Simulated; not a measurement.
# Hg4Eu4, r2SCAN: a self-consistent calculation at fixed positions

Program: an electronic-structure code (development build), plane waves with its own PAW datasets. The cell is strained, with displaced atoms. It was generated, and needn't be a real material.

## Input

Lengths are in Å, energies in eV and positions fractional. Keys for the starting density, mixing and convergence are left out.

```yaml
crystal:
  lattice:
    - [7.602281, -0.072581, 0.014729]
    - [-0.072581, 7.424291, 0.061364]
    - [0.007364, 0.030682, 3.744256]
  atoms:
    - { symbol: Hg, position: [0.29115, 0.236077, 0.486351], spin: 0.0 }
    - { symbol: Hg, position: [0.260144, 0.769565, 0.377981], spin: 0.0 }
    - { symbol: Hg, position: [0.783877, 0.260562, 0.344723], spin: 0.0 }
    - { symbol: Hg, position: [0.771846, 0.794636, 0.418933], spin: 0.0 }
    - { symbol: Eu, position: [0.970212, 0.971406, 0.851047], spin: 7.0 }
    - { symbol: Eu, position: [0.02538, 0.449224, 0.037373], spin: 7.0 }
    - { symbol: Eu, position: [0.535042, 0.031631, 0.099536], spin: 7.0 }
    - { symbol: Eu, position: [0.49124, 0.516081, 0.957119], spin: 7.0 }
kpoints:
  mp_grid: { grid: [3, 3, 5], shift: [0.5, 0.0, 0.5] }
magnetization:
  spin_polarized: true
scf:
  occupations: { method: fermi_dirac }
hamiltonian:
  pseudopotentials: { kind: paw }
  xc: r2scan
basis:
  ecutwfc: 500
```

## Result

- Free energy: -90433.4298 eV per cell, -11304.1787 eV per atom (its zero depends on the PAW datasets)
- Energy extrapolated to zero smearing: -90433.2912 eV per cell
- Valence electrons: 148
- k-points at the start of the run: 23
- Spin: collinear
- Total spin moment of the cell: about 28.7 μB

Electrons near each atom are the smooth valence density's integral over a sphere (radii in Å: Hg 1.40, Eu 1.40). The spheres may overlap, only waves up to 11 Å⁻¹ are summed, and the values aren't ionic charges. The spin moments are the program's own, from other spheres that don't overlap.

| Atom | Electrons | Spin moment, μB |
|---|---|---|
| Hg 1 | 18.75 | 0.03 |
| Hg 2 | 18.69 | 0.03 |
| Hg 3 | 18.88 | 0.02 |
| Hg 4 | 18.85 | 0.02 |
| Eu 5 | 14.99 | 6.66 |
| Eu 6 | 14.96 | 6.69 |
| Eu 7 | 15.01 | 6.71 |
| Eu 8 | 14.83 | 6.83 |

Long-wave Fourier components of the smooth valence density, as its integral over the cell times exp(-iG·r), in electrons:

| h k l | d, Å | Re | Im |
|---|---|---|---|
| 1 0 0 | 7.601 | 0.47 | 2.97 |
| 0 1 0 | 7.423 | 8.08 | -4.27 |
| 1 -1 0 | 5.363 | 0.41 | 7.02 |
| 1 1 0 | 5.260 | 1.19 | 9.65 |
| 2 0 0 | 3.801 | -11.4 | 16.3 |
| 0 0 1 | 3.744 | -7.79 | -27.9 |
| 0 2 0 | 3.711 | -13.7 | 14.9 |
| 2 -1 0 | 3.410 | -10.8 | 7.03 |
| 0 1 1 | 3.365 | -11.0 | -3.36 |
| 1 0 1 | 3.364 | 5.20 | 11.4 |
| 1 -2 0 | 3.361 | 5.01 | -14.2 |
| 2 1 0 | 3.357 | -2.13 | -1.23 |
| 1 0 -1 | 3.353 | -7.94 | -2.22 |
| 0 1 -1 | 3.321 | -9.96 | -2.31 |

A later search on this cell and these settings reached a state 11 meV per atom lower, so the state above isn't the ground state.
